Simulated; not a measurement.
# Rb2FeCl6Be, a composed functional: a self-consistent calculation at fixed positions

Program: an electronic-structure code (development build), plane waves with its own PAW datasets. The cell is a known structure type with other elements put in, at an estimated volume. It was generated, and needn't be a real material.

## Input

Lengths are in Å, energies in eV and positions fractional. Keys for the starting density, mixing and convergence are left out.

```yaml
crystal:
  lattice:
    - [0.0, 5.035057, 5.035057]
    - [5.035057, 0.0, 5.035057]
    - [5.035057, 5.035057, 0.0]
  atoms:
    - { symbol: Rb, position: [0.75, 0.75, 0.75] }
    - { symbol: Rb, position: [0.25, 0.25, 0.25] }
    - { symbol: Fe, position: [0.0, 0.0, 0.0] }
    - { symbol: Cl, position: [0.7696, 0.7696, 0.2304] }
    - { symbol: Cl, position: [0.2304, 0.2304, 0.7696] }
    - { symbol: Cl, position: [0.2304, 0.7696, 0.7696] }
    - { symbol: Cl, position: [0.7696, 0.2304, 0.2304] }
    - { symbol: Cl, position: [0.7696, 0.2304, 0.7696] }
    - { symbol: Cl, position: [0.2304, 0.7696, 0.2304] }
    - { symbol: Be, position: [0.5, 0.5, 0.5] }
kpoints:
  mp_grid: { grid: [2, 2, 2], shift: [0, 0, 0] }
magnetization:
  spin_polarized: false
scf:
  occupations: { method: cold, width: 0.0506 }
hamiltonian:
  pseudopotentials: { kind: paw }
  xc:
    exchange: pbe
    correlation: pbe
    exx: { coeff: 0.108, omega: 0.289 }
basis:
  ecutwfc: 420
```

## Result

The hybrid ran on the mesh above. Its free energy and density were then corrected to a 3×3×3 mesh, by adding the change that a PBE run showed between the two meshes.

- Free energy: -17597.7345 eV per cell, -1759.7735 eV per atom (its zero depends on the PAW datasets)
- Valence electrons: 78
- k-points at the start of the run: 3
- Spin: not polarised

Electrons near each atom are the smooth valence density's integral over a sphere (radii in Å: Rb 1.40, Fe 1.40, Cl 1.28, Be 1.31). The spheres may overlap, only waves up to 11 Å⁻¹ are summed, and the values aren't ionic charges.

| Atom | Electrons |
|---|---|
| Rb 1 | 7.44 |
| Rb 2 | 7.44 |
| Fe 3 | 15.76 |
| Cl 4 | 6.23 |
| Cl 5 | 6.23 |
| Cl 6 | 6.23 |
| Cl 7 | 6.23 |
| Cl 8 | 6.23 |
| Cl 9 | 6.23 |
| Be 10 | 0.76 |

Long-wave Fourier components of the smooth valence density, as its integral over the cell times exp(-iG·r), in electrons:

| h k l | d, Å | Re | Im |
|---|---|---|---|
| 0 0 1 | 5.814 | 17.6 | 0.00 |
| 0 1 0 | 5.814 | 17.6 | 0.00 |
| 1 0 0 | 5.814 | 17.6 | 0.00 |
| 1 1 1 | 5.814 | 17.6 | 0.00 |
| 0 1 1 | 5.035 | 13.1 | 0.00 |
| 1 0 1 | 5.035 | 13.1 | 0.00 |
| 1 1 0 | 5.035 | 13.1 | 0.00 |
| 0 1 -1 | 3.560 | 14.6 | 0.00 |
| 1 0 -1 | 3.560 | 14.6 | 0.00 |
| 1 1 2 | 3.560 | 14.6 | 0.00 |
| 1 2 1 | 3.560 | 14.6 | 0.00 |
| 1 -1 0 | 3.560 | 14.6 | 0.00 |
| 2 1 1 | 3.560 | 14.6 | 0.00 |
| 0 1 2 | 3.036 | 10.4 | 0.00 |

This state isn't known to be the ground state.
